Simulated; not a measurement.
# As4Y2, r2SCAN +U: a self-consistent calculation at fixed positions

Program: an electronic-structure code (development build), plane waves with its own PAW datasets. The cell is a known structure type with other elements put in, then strained and with its atoms displaced. It was generated, and needn't be a real material.

## Input

Lengths are in Å, energies in eV and positions fractional. Keys for the starting density, mixing and convergence are left out.

```yaml
crystal:
  lattice:
    - [-2.362505, 3.758451, 3.886291]
    - [4.598946, -0.082513, 0.003716]
    - [2.230152, 3.698151, -3.907345]
  atoms:
    - { symbol: As, position: [0.187381, 0.073307, 0.867571] }
    - { symbol: As, position: [0.562989, 0.241209, 0.253448] }
    - { symbol: As, position: [0.831894, 0.88545, 0.158029] }
    - { symbol: As, position: [0.422929, 0.849635, 0.720367] }
    - { symbol: "Y", position: [0.759892, 0.475535, 0.787734] }
    - { symbol: "Y", position: [0.130231, 0.451178, 0.289989] }
kpoints:
  mp_grid: { grid: [4, 5, 4], shift: [0.5, 0.5, 0.5] }
magnetization:
  spin_polarized: false
scf:
  occupations: { method: cold, width: 0.2822 }
  lower_state_search: "off"
hamiltonian:
  pseudopotentials: { kind: paw }
  xc: r2scan
  hubbard:
    projectors: all-electron-ortho-atomic
    sites: [{ species: "Y", l: d, u_eff: 6.15 }]
basis:
  ecutwfc: 500
```

## Result

- Free energy: -27171.6980 eV per cell, -4528.6163 eV per atom (its zero depends on the PAW datasets)
- Energy extrapolated to zero smearing: -27171.6956 eV per cell
- Valence electrons: 82
- k-points at the start of the run: 40
- Spin: not polarised

Electrons near each atom are the smooth valence density's integral over a sphere (radii in Å: As 1.40, Y 1.40). The spheres may overlap, only waves up to 11 Å⁻¹ are summed, and the values aren't ionic charges.

| Atom | Electrons |
|---|---|
| As 1 | 14.28 |
| As 2 | 14.17 |
| As 3 | 14.33 |
| As 4 | 14.19 |
| Y 5 | 8.71 |
| Y 6 | 8.66 |

Eigenvalues of the Hubbard occupation matrices (for one spin):

- Y 5 4d: 0.10 0.12 0.13 0.20 0.25
- Y 6 4d: 0.09 0.12 0.14 0.20 0.22

Long-wave Fourier components of the smooth valence density, as its integral over the cell times exp(-iG·r), in electrons:

| h k l | d, Å | Re | Im |
|---|---|---|---|
| 0 0 1 | 5.403 | 13.2 | -1.51 |
| 1 0 0 | 5.372 | -6.09 | 0.51 |
| 1 -1 0 | 3.976 | 0.03 | -9.76 |
| 0 1 0 | 3.962 | 14.1 | -2.74 |
| 1 -1 -1 | 3.957 | 9.10 | -0.25 |
| 1 0 -1 | 3.899 | -8.05 | 6.94 |
| 0 1 1 | 3.852 | -1.11 | 5.66 |
| 1 0 1 | 3.727 | 22.3 | -2.86 |
| 0 1 -1 | 2.790 | 18.1 | -5.65 |
| 2 -1 -1 | 2.778 | -28.7 | -3.97 |
| 1 -1 1 | 2.761 | 14.6 | -10.7 |
| 2 -1 0 | 2.752 | 21.4 | 9.79 |
| 1 -1 -2 | 2.742 | -0.82 | 3.79 |
| 1 1 0 | 2.738 | -4.12 | -2.77 |

This state isn't known to be the ground state.
